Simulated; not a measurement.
# F6B2Ba6P2, r2SCAN: a self-consistent calculation at fixed positions

Program: an electronic-structure code (development build), plane waves with its own PAW datasets. The cell is a known structure type with other elements put in, at an estimated volume. It was generated, and needn't be a real material.

## Input

Lengths are in Å, energies in eV and positions fractional. Keys for the starting density, mixing and convergence are left out.

```yaml
crystal:
  lattice:
    - [2.841707, 4.921979, 0.0]
    - [-2.841707, 4.921979, 0.0]
    - [0.0, 0.0, 13.951325]
  atoms:
    - { symbol: F, position: [0.5198, 0.5198, 0.25] }
    - { symbol: F, position: [0.4802, 0.0396, 0.75] }
    - { symbol: F, position: [0.9604, 0.5198, 0.25] }
    - { symbol: F, position: [0.4802, 0.4802, 0.75] }
    - { symbol: F, position: [0.5198, 0.9604, 0.25] }
    - { symbol: F, position: [0.0396, 0.4802, 0.75] }
    - { symbol: B, position: [0.3333, 0.3334, 0.75] }
    - { symbol: B, position: [0.6666, 0.6667, 0.25] }
    - { symbol: Ba, position: [0.3333, 0.3334, 0.09766] }
    - { symbol: Ba, position: [0.6666, 0.6667, 0.59766] }
    - { symbol: Ba, position: [0.3333, 0.3334, 0.40234] }
    - { symbol: Ba, position: [0.6667, 0.6667, 0.90234] }
    - { symbol: Ba, position: [0.0, 0.0, 0.25] }
    - { symbol: Ba, position: [0.0, 0.0, 0.75] }
    - { symbol: P, position: [0.0, 0.0, 0.0] }
    - { symbol: P, position: [0.0, 0.0, 0.5] }
kpoints:
  mp_grid: { grid: [4, 4, 2], shift: [0.0, 0.0, 0.0] }
magnetization:
  spin_polarized: false
scf:
  occupations: { method: fermi_dirac }
  lower_state_search: "off"
hamiltonian:
  pseudopotentials: { kind: paw }
  xc: r2scan
basis:
  ecutwfc: 500
```

## Result

- Free energy: -42483.6751 eV per cell, -2655.2297 eV per atom (its zero depends on the PAW datasets)
- Energy extrapolated to zero smearing: -42483.5082 eV per cell
- Valence electrons: 118
- k-points at the start of the run: 20
- Spin: not polarised

Electrons near each atom are the smooth valence density's integral over a sphere (radii in Å: F 0.96, B 1.15, Ba 1.40, P 1.39). The spheres may overlap, only waves up to 11 Å⁻¹ are summed, and the values aren't ionic charges.

| Atom | Electrons |
|---|---|
| F 1 | 6.84 |
| F 2 | 6.84 |
| F 3 | 6.84 |
| F 4 | 6.84 |
| F 5 | 6.84 |
| F 6 | 6.84 |
| B 7 | 4.47 |
| B 8 | 4.47 |
| Ba 9 | 7.35 |
| Ba 10 | 7.35 |
| Ba 11 | 7.35 |
| Ba 12 | 7.35 |
| Ba 13 | 7.39 |
| Ba 14 | 7.39 |
| P 15 | 4.21 |
| P 16 | 4.21 |

Long-wave Fourier components of the smooth valence density, as its integral over the cell times exp(-iG·r), in electrons:

| h k l | d, Å | Re | Im |
|---|---|---|---|
| 0 0 2 | 6.976 | -40.6 | 0.00 |
| 0 1 0 | 4.922 | -7.58 | 0.00 |
| 1 0 0 | 4.922 | -7.58 | 0.00 |
| 1 1 0 | 4.922 | -7.58 | 0.00 |
| 0 1 1 | 4.642 | -2.04 | 0.00 |
| 0 1 -1 | 4.642 | 2.04 | 0.00 |
| 1 0 1 | 4.642 | -2.04 | 0.00 |
| 1 0 -1 | 4.642 | 2.04 | 0.00 |
| 1 1 1 | 4.642 | 2.04 | 0.00 |
| 1 1 -1 | 4.642 | -2.04 | 0.00 |
| 0 1 2 | 4.022 | 6.20 | 0.00 |
| 0 1 -2 | 4.022 | 6.20 | 0.00 |
| 1 0 2 | 4.022 | 6.20 | 0.00 |
| 1 0 -2 | 4.022 | 6.20 | 0.00 |

This state isn't known to be the ground state.
